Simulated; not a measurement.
# V4O6, HSE06: a self-consistent calculation at fixed positions

Program: an electronic-structure code (development build), plane waves with its own PAW datasets. The cell is strained, with displaced atoms. It was generated, and needn't be a real material.

## Input

Lengths are in Å, energies in eV and positions fractional. Keys for the starting density, mixing and convergence are left out.

```yaml
crystal:
  lattice:
    - [5.47159328, -0.04773466, -0.01076087]
    - [3.19148397, 4.27841835, -0.04337342]
    - [3.20764642, 1.53603768, 3.98030091]
  atoms:
    - { symbol: V, position: [0.09492762, 0.10049408, 0.10493411] }
    - { symbol: V, position: [0.39899719, 0.40410139, 0.38868313] }
    - { symbol: V, position: [0.89914061, 0.90225283, 0.90689386] }
    - { symbol: V, position: [0.59244098, 0.60672967, 0.59711017] }
    - { symbol: O, position: [0.71627147, 0.78099184, 0.26182067] }
    - { symbol: O, position: [0.25428353, 0.68747309, 0.81274211] }
    - { symbol: O, position: [0.79950915, 0.2577239, 0.68482824] }
    - { symbol: O, position: [0.29755608, 0.20907553, 0.74206222] }
    - { symbol: O, position: [0.75226475, 0.31581614, 0.19396689] }
    - { symbol: O, position: [0.21547313, 0.74783676, 0.29998245] }
kpoints:
  mp_grid: { grid: [3, 3, 3], shift: [0, 0, 0] }
magnetization:
  spin_polarized: false
scf:
  occupations: { method: fermi_dirac }
hamiltonian:
  pseudopotentials: { kind: paw }
  xc: hse06
basis:
  ecutwfc: 420
```

## Result

The hybrid ran on the mesh above. Its free energy and density were then corrected to a 5×5×5 mesh, by adding the change that a PBE run showed between the two meshes.

- Free energy: -15015.2087 eV per cell, -1501.5209 eV per atom (its zero depends on the PAW datasets)
- Valence electrons: 88
- k-points at the start of the run: 14
- Spin: not polarised

Electrons near each atom are the smooth valence density's integral over a sphere (radii in Å: V 1.40, O 0.95). The spheres may overlap, only waves up to 11 Å⁻¹ are summed, and the values aren't ionic charges.

| Atom | Electrons |
|---|---|
| V 1 | 17.86 |
| V 2 | 18.29 |
| V 3 | 17.66 |
| V 4 | 18.74 |
| O 5 | 6.96 |
| O 6 | 6.68 |
| O 7 | 6.61 |
| O 8 | 6.63 |
| O 9 | 6.68 |
| O 10 | 6.81 |

Long-wave Fourier components of the smooth valence density, as its integral over the cell times exp(-iG·r), in electrons:

| h k l | d, Å | Re | Im |
|---|---|---|---|
| 1 1 1 | 4.587 | 0.17 | 0.44 |
| 1 0 0 | 4.075 | -0.05 | -0.14 |
| 0 1 0 | 4.022 | -1.88 | 0.49 |
| 0 0 1 | 4.000 | -0.11 | -1.49 |
| 1 0 1 | 3.639 | 21.0 | -0.65 |
| 1 1 0 | 3.612 | 21.0 | -0.77 |
| 0 1 1 | 3.537 | 20.0 | 0.54 |
| 2 1 1 | 2.715 | -32.5 | -0.19 |
| 1 2 1 | 2.643 | -31.6 | 0.50 |
| 1 1 2 | 2.640 | -31.5 | -0.23 |
| 1 -1 0 | 2.444 | 21.0 | 1.02 |
| 0 1 -1 | 2.435 | 19.4 | -0.51 |
| 1 0 -1 | 2.426 | 20.3 | 0.15 |
| 2 1 2 | 2.329 | 2.65 | 1.92 |

This state isn't known to be the ground state.
